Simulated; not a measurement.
# KScSe2, LDA with spin-orbit coupling: a self-consistent calculation at fixed positions

Program: an electronic-structure code (development build), plane waves with its own PAW datasets. The cell is a known structure type with other elements put in, then strained and with its atoms displaced. It was generated, and needn't be a real material.

## Input

Lengths are in Å, energies in eV and positions fractional. Keys for the starting density, mixing and convergence are left out.

```yaml
crystal:
  lattice:
    - [3.926296, 0.015196, 0.014689]
    - [-1.949988, 3.390407, -0.001852]
    - [0.019134, -2.253284, 7.426818]
  atoms:
    - { symbol: K, position: [0.006546, 0.011959, 0.013213] }
    - { symbol: Sc, position: [0.461792, 0.968583, 0.511028] }
    - { symbol: Se, position: [0.261922, 0.477127, 0.681446] }
    - { symbol: Se, position: [0.789005, 0.544864, 0.295205] }
kpoints:
  mp_grid: { grid: [5, 6, 3], shift: [0.5, 0.5, 0.0] }
magnetization:
  noncollinear: true
  spin_orbit: true
scf:
  occupations: { method: fermi_dirac }
hamiltonian:
  pseudopotentials: { kind: paw_fr }
  xc: lda
basis:
  ecutwfc: 420
```

## Result

- Free energy: -14358.5321 eV per cell, -3589.6330 eV per atom (its zero depends on the PAW datasets)
- Energy extrapolated to zero smearing: -14358.5320 eV per cell
- Valence electrons: 52
- k-points at the start of the run: 45
- Spin: spinor wavefunctions, with every site's spin moment under 0.01 μB

Electrons near each atom are the smooth valence density's integral over a sphere (radii in Å: K 1.40, Sc 1.40, Se 1.40). The spheres may overlap, only waves up to 11 Å⁻¹ are summed, and the values aren't ionic charges.

| Atom | Electrons |
|---|---|
| K 1 | 7.89 |
| Sc 2 | 9.67 |
| Se 3 | 15.22 |
| Se 4 | 15.12 |

Long-wave Fourier components of the smooth valence density, as its integral over the cell times exp(-iG·r), in electrons:

| h k l | d, Å | Re | Im |
|---|---|---|---|
| 0 0 1 | 7.430 | -12.3 | -0.80 |
| 0 0 2 | 3.715 | -5.41 | -4.72 |
| 1 0 0 | 3.376 | 0.86 | -2.21 |
| 0 1 -1 | 3.357 | 2.30 | -2.26 |
| 1 -1 0 | 3.347 | 1.67 | -0.38 |
| 1 0 -1 | 3.254 | -9.79 | 7.45 |
| 0 1 0 | 3.253 | -10.5 | 2.50 |
| 1 -1 1 | 3.246 | -10.3 | -0.04 |
| 1 0 1 | 2.920 | 30.3 | -1.22 |
| 0 1 -2 | 2.897 | 28.9 | -1.59 |
| 1 -1 -1 | 2.889 | 29.5 | -1.87 |
| 0 1 1 | 2.707 | 9.78 | -1.44 |
| 1 -1 2 | 2.704 | 10.0 | 0.57 |
| 1 0 -2 | 2.699 | 10.6 | -5.22 |

This state isn't known to be the ground state.
